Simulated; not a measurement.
# Mo4Se8Sn, PBE: a self-consistent calculation at fixed positions

Program: an electronic-structure code (development build), plane waves with its own PAW datasets. The cell is a known structure type with other elements put in, at an estimated volume. It was generated, and needn't be a real material.

## Input

Lengths are in Å, energies in eV and positions fractional. Keys for the starting density, mixing and convergence are left out.

```yaml
crystal:
  lattice:
    - [7.260238, 0.0, 0.0]
    - [3.588995, 6.311108, 0.0]
    - [3.588995, 2.087758, 5.955791]
  atoms:
    - { symbol: Mo, position: [0.399, 0.399, 0.399] }
    - { symbol: Se, position: [0.636, 0.636, 0.636] }
    - { symbol: Se, position: [0.64, 0.64, 0.097] }
    - { symbol: Se, position: [0.097, 0.64, 0.64] }
    - { symbol: Se, position: [0.64, 0.097, 0.64] }
    - { symbol: Sn, position: [0.0, 0.0, 0.0] }
    - { symbol: Se, position: [0.144, 0.144, 0.606] }
    - { symbol: Se, position: [0.606, 0.144, 0.144] }
    - { symbol: Se, position: [0.144, 0.606, 0.144] }
    - { symbol: Se, position: [0.136, 0.136, 0.136] }
    - { symbol: Mo, position: [0.399, 0.399, 0.814] }
    - { symbol: Mo, position: [0.814, 0.399, 0.399] }
    - { symbol: Mo, position: [0.399, 0.814, 0.399] }
kpoints:
  mp_grid: { grid: [3, 3, 3], shift: [0.0, 0.0, 0.0] }
magnetization:
  spin_polarized: false
scf:
  occupations: { method: fermi_dirac }
  lower_state_search: "off"
hamiltonian:
  pseudopotentials: { kind: paw }
  xc: pbe
basis:
  ecutwfc: 420
```

## Result

- Free energy: -69605.8896 eV per cell, -5354.2992 eV per atom (its zero depends on the PAW datasets)
- Energy extrapolated to zero smearing: -69605.8620 eV per cell
- Valence electrons: 198
- k-points at the start of the run: 6
- Spin: not polarised

Electrons near each atom are the smooth valence density's integral over a sphere (radii in Å: Mo 1.40, Se 1.40, Sn 1.40). The spheres may overlap, only waves up to 11 Å⁻¹ are summed, and the values aren't ionic charges.

| Atom | Electrons |
|---|---|
| Mo 1 | 12.75 |
| Se 2 | 15.23 |
| Se 3 | 15.18 |
| Se 4 | 15.18 |
| Se 5 | 15.18 |
| Sn 6 | 12.75 |
| Se 7 | 15.22 |
| Se 8 | 15.22 |
| Se 9 | 15.22 |
| Se 10 | 15.19 |
| Mo 11 | 12.67 |
| Mo 12 | 12.67 |
| Mo 13 | 12.67 |

Long-wave Fourier components of the smooth valence density, as its integral over the cell times exp(-iG·r), in electrons:

| h k l | d, Å | Re | Im |
|---|---|---|---|
| 0 1 0 | 5.956 | -12.3 | -9.87 |
| 0 0 1 | 5.956 | -12.3 | -9.87 |
| 1 0 0 | 5.956 | -12.3 | -9.87 |
| 1 1 1 | 5.911 | -8.47 | 8.20 |
| 0 1 1 | 5.148 | 11.2 | 0.38 |
| 1 0 1 | 5.148 | 11.2 | 0.38 |
| 1 1 0 | 5.148 | 11.2 | 0.38 |
| 1 -1 0 | 3.651 | 13.5 | 0.00 |
| 0 1 -1 | 3.651 | 13.5 | 0.00 |
| 1 0 -1 | 3.651 | 13.5 | 0.00 |
| 1 1 2 | 3.630 | 12.1 | -3.83 |
| 1 2 1 | 3.630 | 12.1 | -3.83 |
| 2 1 1 | 3.630 | 12.1 | -3.83 |
| 1 1 -1 | 3.112 | 16.7 | 11.8 |

This state isn't known to be the ground state.
